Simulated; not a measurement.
# Zr2As4Pd2, r2SCAN: a self-consistent calculation at fixed positions

Program: an electronic-structure code (development build), plane waves with its own PAW datasets. The cell is disordered. It was generated, and needn't be a real material.

## Input

Lengths are in Å, energies in eV and positions fractional. Keys for the starting density, mixing and convergence are left out.

```yaml
crystal:
  lattice:
    - [4.786042, -0.393351, -0.464177]
    - [0.15973, 4.975376, -0.369203]
    - [-1.079494, 1.03704, 5.82655]
  atoms:
    - { symbol: Zr, position: [0.143905, 0.527297, 0.464311] }
    - { symbol: Zr, position: [0.698506, 0.214833, 0.073629] }
    - { symbol: As, position: [0.411709, 0.058618, 0.649073] }
    - { symbol: As, position: [0.660919, 0.647712, 0.762295] }
    - { symbol: As, position: [0.592224, 0.69594, 0.202832] }
    - { symbol: As, position: [0.160287, 0.958123, 0.029287] }
    - { symbol: Pd, position: [0.16285, 0.481385, 0.940621] }
    - { symbol: Pd, position: [0.876735, 0.003893, 0.543362] }
kpoints:
  mp_grid: { grid: [4, 4, 3], shift: [0.0, 0.0, 0.0] }
magnetization:
  spin_polarized: false
scf:
  occupations: { method: tetrahedron }
  lower_state_search: "off"
hamiltonian:
  pseudopotentials: { kind: paw }
  xc: r2scan
basis:
  ecutwfc: 500
```

## Result

- Free energy: -41821.3423 eV per cell, -5227.6678 eV per atom (its zero depends on the PAW datasets)
- Valence electrons: 120
- k-points at the start of the run: 26
- Spin: not polarised

Electrons near each atom are the smooth valence density's integral over a sphere (radii in Å: Zr 1.40, As 1.40, Pd 1.40). The spheres may overlap, only waves up to 11 Å⁻¹ are summed, and the values aren't ionic charges.

| Atom | Electrons |
|---|---|
| Zr 1 | 10.03 |
| Zr 2 | 10.24 |
| As 3 | 14.44 |
| As 4 | 14.45 |
| As 5 | 14.45 |
| As 6 | 14.34 |
| Pd 7 | 17.65 |
| Pd 8 | 17.58 |

Long-wave Fourier components of the smooth valence density, as its integral over the cell times exp(-iG·r), in electrons:

| h k l | d, Å | Re | Im |
|---|---|---|---|
| 0 0 1 | 5.745 | 8.78 | 12.4 |
| 0 1 0 | 4.969 | 5.56 | 11.4 |
| 1 0 0 | 4.623 | -0.08 | -0.54 |
| 1 0 -1 | 4.234 | -4.39 | -10.8 |
| 0 1 1 | 3.929 | -11.5 | 3.31 |
| 0 1 -1 | 3.608 | -16.7 | -2.41 |
| 1 -1 0 | 3.413 | 8.00 | 11.2 |
| 1 1 0 | 3.358 | -5.06 | -1.98 |
| 1 -1 -1 | 3.355 | -10.5 | -7.35 |
| 1 0 1 | 3.188 | 2.40 | -11.5 |
| 1 1 -1 | 3.105 | 7.32 | 2.05 |
| 0 0 2 | 2.872 | 14.8 | -17.1 |
| 1 0 -2 | 2.824 | 21.7 | -32.0 |
| 1 1 1 | 2.729 | 1.21 | -21.4 |

This state isn't known to be the ground state.
